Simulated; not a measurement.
# O4Cl2Cd2Bi2, PBE: a self-consistent calculation at fixed positions

Program: an electronic-structure code (development build), plane waves with its own PAW datasets. The cell is a slab in vacuum. It was generated, and needn't be a real material.

## Input

Lengths are in Å, energies in eV and positions fractional. Keys for the starting density, mixing and convergence are left out.

```yaml
crystal:
  lattice:
    - [4.185748, 0.0, 0.0]
    - [-0.018697, -6.163935, 0.0]
    - [0.0, 0.0, 15.749767]
  atoms:
    - { symbol: O, position: [0.755963, 0.410691, 0.181288] }
    - { symbol: O, position: [0.221795, 0.319581, 0.305277] }
    - { symbol: O, position: [0.746268, 0.35448, 0.435402] }
    - { symbol: O, position: [0.232248, 0.440389, 0.0534] }
    - { symbol: Cl, position: [0.255227, 0.948676, 0.151968] }
    - { symbol: Cl, position: [0.725403, 0.785236, 0.328531] }
    - { symbol: Cd, position: [0.249109, 0.566804, 0.194822] }
    - { symbol: Cd, position: [0.759735, 0.197369, 0.27771] }
    - { symbol: Bi, position: [0.776323, 0.280436, 0.041953] }
    - { symbol: Bi, position: [0.267737, 0.470089, 0.429526] }
kpoints:
  mp_grid: { grid: [4, 3, 1], shift: [0.5, 0.5, 0.0] }
magnetization:
  spin_polarized: false
scf:
  occupations: { method: methfessel_paxton, width: 0.0355 }
  lower_state_search: "off"
hamiltonian:
  pseudopotentials: { kind: paw }
  xc: pbe
basis:
  ecutwfc: 420
```

## Result

- Free energy: -45729.6650 eV per cell, -4572.9665 eV per atom (its zero depends on the PAW datasets)
- Energy extrapolated to zero smearing: -45729.6650 eV per cell
- Valence electrons: 108
- k-points at the start of the run: 6
- Spin: not polarised

Electrons near each atom are the smooth valence density's integral over a sphere (radii in Å: O 0.95, Cl 1.28, Cd 1.40, Bi 1.40). The spheres may overlap, only waves up to 11 Å⁻¹ are summed, and the values aren't ionic charges.

| Atom | Electrons |
|---|---|
| O 1 | 5.60 |
| O 2 | 5.62 |
| O 3 | 5.57 |
| O 4 | 5.53 |
| Cl 5 | 6.19 |
| Cl 6 | 6.17 |
| Cd 7 | 18.65 |
| Cd 8 | 18.80 |
| Bi 9 | 12.58 |
| Bi 10 | 12.69 |

Long-wave Fourier components of the smooth valence density, as its integral over the cell times exp(-iG·r), in electrons:

| h k l | d, Å | Re | Im |
|---|---|---|---|
| 0 0 1 | 15.750 | 5.42 | -74.9 |
| 0 0 2 | 7.875 | -17.3 | -2.74 |
| 0 1 0 | 6.164 | -34.0 | -31.0 |
| 0 1 1 | 5.740 | -15.5 | 16.2 |
| 0 1 -1 | 5.740 | 18.7 | -22.0 |
| 0 0 3 | 5.250 | -0.17 | -2.74 |
| 0 1 2 | 4.854 | -0.12 | -0.37 |
| 0 1 -2 | 4.854 | -12.0 | -6.60 |
| 1 0 0 | 4.186 | 2.24 | -0.03 |
| 1 0 1 | 4.045 | 2.64 | -2.05 |
| 1 0 -1 | 4.045 | 3.61 | 0.68 |
| 0 1 3 | 3.997 | 12.0 | -5.52 |
| 0 1 -3 | 3.997 | 14.9 | -28.7 |
| 0 0 4 | 3.937 | 13.2 | 5.17 |

This state isn't known to be the ground state.
